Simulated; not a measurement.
# Os2Ti2, r2SCAN: a self-consistent calculation at fixed positions

Program: an electronic-structure code (development build), plane waves with its own PAW datasets. The cell is a crystal's, with a point defect. It was generated, and needn't be a real material.

## Input

Lengths are in Å, energies in eV and positions fractional. Keys for the starting density, mixing and convergence are left out.

```yaml
crystal:
  lattice:
    - [3.184456, 0.001351, -3.183892]
    - [0.00097, 3.182013, -0.000381]
    - [3.181706, 0.000589, 3.181143]
  atoms:
    - { symbol: Os, position: [0.994005, 0.994314, 0.00124] }
    - { symbol: Ti, position: [0.55606, 0.012328, 0.483665] }
    - { symbol: Ti, position: [0.98757, 0.489652, 0.548708] }
    - { symbol: Os, position: [0.48415, 0.517324, 0.987386] }
kpoints:
  mp_grid: { grid: [4, 6, 4], shift: [0.0, 0.0, 0.5] }
magnetization:
  spin_polarized: false
scf:
  occupations: { method: fermi_dirac, width: 0.0419 }
  lower_state_search: "off"
hamiltonian:
  pseudopotentials: { kind: paw }
  xc: r2scan
basis:
  ecutwfc: 500
```

## Result

- Free energy: -27804.4398 eV per cell, -6951.1099 eV per atom (its zero depends on the PAW datasets)
- Energy extrapolated to zero smearing: -27804.4287 eV per cell
- Valence electrons: 56
- k-points at the start of the run: 48
- Spin: not polarised

Electrons near each atom are the smooth valence density's integral over a sphere (radii in Å: Os 1.40, Ti 1.40). The spheres may overlap, only waves up to 11 Å⁻¹ are summed, and the values aren't ionic charges.

| Atom | Electrons |
|---|---|
| Os 1 | 14.85 |
| Ti 2 | 11.06 |
| Ti 3 | 11.14 |
| Os 4 | 14.80 |

Long-wave Fourier components of the smooth valence density, as its integral over the cell times exp(-iG·r), in electrons:

| h k l | d, Å | Re | Im |
|---|---|---|---|
| 1 0 0 | 4.503 | 0.60 | 3.23 |
| 0 0 1 | 4.499 | 6.25 | 2.78 |
| 1 0 1 | 3.183 | 0.09 | -1.56 |
| 1 0 -1 | 3.183 | -0.22 | -6.05 |
| 0 1 0 | 3.182 | 0.04 | 0.31 |
| 1 1 0 | 2.599 | 3.24 | 2.26 |
| 0 1 1 | 2.598 | -0.17 | -1.26 |
| 1 -1 0 | 2.598 | 2.67 | 3.28 |
| 0 1 -1 | 2.598 | -0.20 | 5.26 |
| 2 0 0 | 2.252 | 22.0 | -1.00 |
| 1 1 1 | 2.251 | 23.0 | -1.83 |
| 1 1 -1 | 2.251 | 22.0 | -0.46 |
| 1 -1 -1 | 2.250 | 22.7 | 0.55 |
| 1 -1 1 | 2.250 | 22.8 | -0.82 |

This state isn't known to be the ground state.
